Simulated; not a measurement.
# PbTm, r2SCAN: a self-consistent calculation at fixed positions

Program: an electronic-structure code (development build), plane waves with its own PAW datasets. The cell is a known structure type with other elements put in, then strained and with its atoms displaced. It was generated, and needn't be a real material.

## Input

Lengths are in Å, energies in eV and positions fractional. Keys for the starting density, mixing and convergence are left out.

```yaml
crystal:
  lattice:
    - [3.66301, 0.019563, -0.008536]
    - [0.019563, 3.727424, 0.036569]
    - [-0.008536, 0.036569, 3.73893]
  atoms:
    - { symbol: Pb, position: [0.957712, 0.953516, 0.008802] }
    - { symbol: Tm, position: [0.547353, 0.509217, 0.538299] }
kpoints:
  mp_grid: { grid: [5, 5, 5], shift: [0.0, 0.0, 0.0] }
magnetization:
  spin_polarized: false
scf:
  occupations: { method: fermi_dirac }
  lower_state_search: standard
hamiltonian:
  pseudopotentials: { kind: paw }
  xc: r2scan
basis:
  ecutwfc: 500
```

## Result

- Free energy: -24843.7171 eV per cell, -12421.8585 eV per atom (its zero depends on the PAW datasets)
- Energy extrapolated to zero smearing: -24843.5753 eV per cell
- Valence electrons: 37
- k-points at the start of the run: 63
- Spin: not polarised

Electrons near each atom are the smooth valence density's integral over a sphere (radii in Å: Pb 1.40, Tm 1.40). The spheres may overlap, only waves up to 11 Å⁻¹ are summed, and the values aren't ionic charges.

| Atom | Electrons |
|---|---|
| Pb 1 | 12.27 |
| Tm 2 | 20.99 |

Long-wave Fourier components of the smooth valence density, as its integral over the cell times exp(-iG·r), in electrons:

| h k l | d, Å | Re | Im |
|---|---|---|---|
| 0 0 1 | 3.738 | -7.92 | 3.70 |
| 0 1 0 | 3.727 | -8.77 | 3.69 |
| 1 0 0 | 3.663 | -7.94 | 7.54 |
| 0 1 1 | 2.666 | 20.4 | -2.79 |
| 1 1 0 | 2.626 | 19.1 | -1.67 |
| 1 0 -1 | 2.623 | 20.6 | 1.19 |
| 0 1 -1 | 2.614 | 20.2 | 4.79 |
| 1 0 1 | 2.610 | 18.6 | -6.10 |
| 1 -1 0 | 2.599 | 20.4 | -3.59 |
| 1 1 1 | 2.160 | -6.28 | 9.39 |
| 1 -1 -1 | 2.151 | -7.83 | 0.12 |
| 1 1 -1 | 2.139 | -8.60 | 4.14 |
| 1 -1 1 | 2.117 | -6.40 | 5.36 |
| 0 0 2 | 1.869 | 13.3 | -5.45 |

This state isn't known to be the ground state.
